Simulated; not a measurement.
# BaMoP2O8, r2SCAN: a self-consistent calculation at fixed positions

Program: an electronic-structure code (development build), plane waves with its own PAW datasets. The cell is strained, with displaced atoms. It was generated, and needn't be a real material. It carries a charge of -1 e.

## Input

Lengths are in Å, energies in eV and positions fractional. Keys for the starting density, mixing and convergence are left out.

```yaml
crystal:
  lattice:
    - [4.14221, 2.674218, 0.01211]
    - [4.12914, -2.653877, -0.004126]
    - [0.648252, -0.022357, -7.857884]
  atoms:
    - { symbol: Ba, position: [0.998642, 0.993, 0.997033] }
    - { symbol: Mo, position: [0.967029, 0.008253, 0.503128] }
    - { symbol: P, position: [0.615075, 0.634689, 0.708582] }
    - { symbol: P, position: [0.353606, 0.379979, 0.294006] }
    - { symbol: O, position: [0.278842, 0.757823, 0.694702] }
    - { symbol: O, position: [0.240109, 0.688912, 0.316624] }
    - { symbol: O, position: [0.713217, 0.231031, 0.315136] }
    - { symbol: O, position: [0.753566, 0.279399, 0.687416] }
    - { symbol: O, position: [0.747502, 0.771912, 0.550523] }
    - { symbol: O, position: [0.242443, 0.227245, 0.434503] }
    - { symbol: O, position: [0.682056, 0.692008, 0.896813] }
    - { symbol: O, position: [0.337208, 0.307625, 0.1102] }
kpoints:
  mp_grid: { grid: [4, 4, 3], shift: [0.5, 0.0, 0.0] }
magnetization:
  spin_polarized: false
scf:
  occupations: { method: fermi_dirac, width: 0.0382 }
  lower_state_search: "off"
hamiltonian:
  pseudopotentials: { kind: paw }
  xc: r2scan
total_charge: -1
basis:
  ecutwfc: 500
```

## Result

- Free energy: -16998.7606 eV per cell, -1416.5634 eV per atom (its zero depends on the PAW datasets)
- Energy extrapolated to zero smearing: -16998.7331 eV per cell
- Valence electrons: 83
- k-points at the start of the run: 24
- Spin: not polarised

Electrons near each atom are the smooth valence density's integral over a sphere (radii in Å: Ba 1.40, Mo 1.40, P 1.39, O 0.95). The spheres may overlap, only waves up to 11 Å⁻¹ are summed, and the values aren't ionic charges.

| Atom | Electrons |
|---|---|
| Ba 1 | 7.33 |
| Mo 2 | 13.24 |
| P 3 | 8.92 |
| P 4 | 10.50 |
| O 5 | 5.98 |
| O 6 | 6.12 |
| O 7 | 5.94 |
| O 8 | 5.93 |
| O 9 | 5.95 |
| O 10 | 6.02 |
| O 11 | 5.82 |
| O 12 | 5.92 |

Long-wave Fourier components of the smooth valence density, as the integral over the cell of the density times exp(-iG·r), in electrons:

| h k l | d, Å | Re | Im |
|---|---|---|---|
| 0 0 1 | 7.858 | -17.2 | -0.16 |
| 1 0 0 | 4.486 | 5.45 | 2.00 |
| 0 1 0 | 4.464 | 7.73 | -0.46 |
| 1 1 0 | 4.122 | 17.4 | 3.68 |
| 0 1 1 | 3.966 | -20.6 | 1.98 |
| 1 0 1 | 3.963 | -19.7 | -1.47 |
| 0 0 2 | 3.929 | 5.87 | 1.20 |
| 1 0 -1 | 3.832 | 5.94 | -2.03 |
| 0 1 -1 | 3.802 | 6.25 | -0.03 |
| 1 1 1 | 3.779 | 6.60 | -0.07 |
| 1 1 -1 | 3.534 | -20.8 | -2.80 |
| 0 1 2 | 3.024 | 12.9 | -0.10 |
| 1 0 2 | 3.015 | 12.7 | 3.51 |
| 1 1 2 | 2.967 | -6.95 | -0.88 |

This state isn't known to be the ground state.
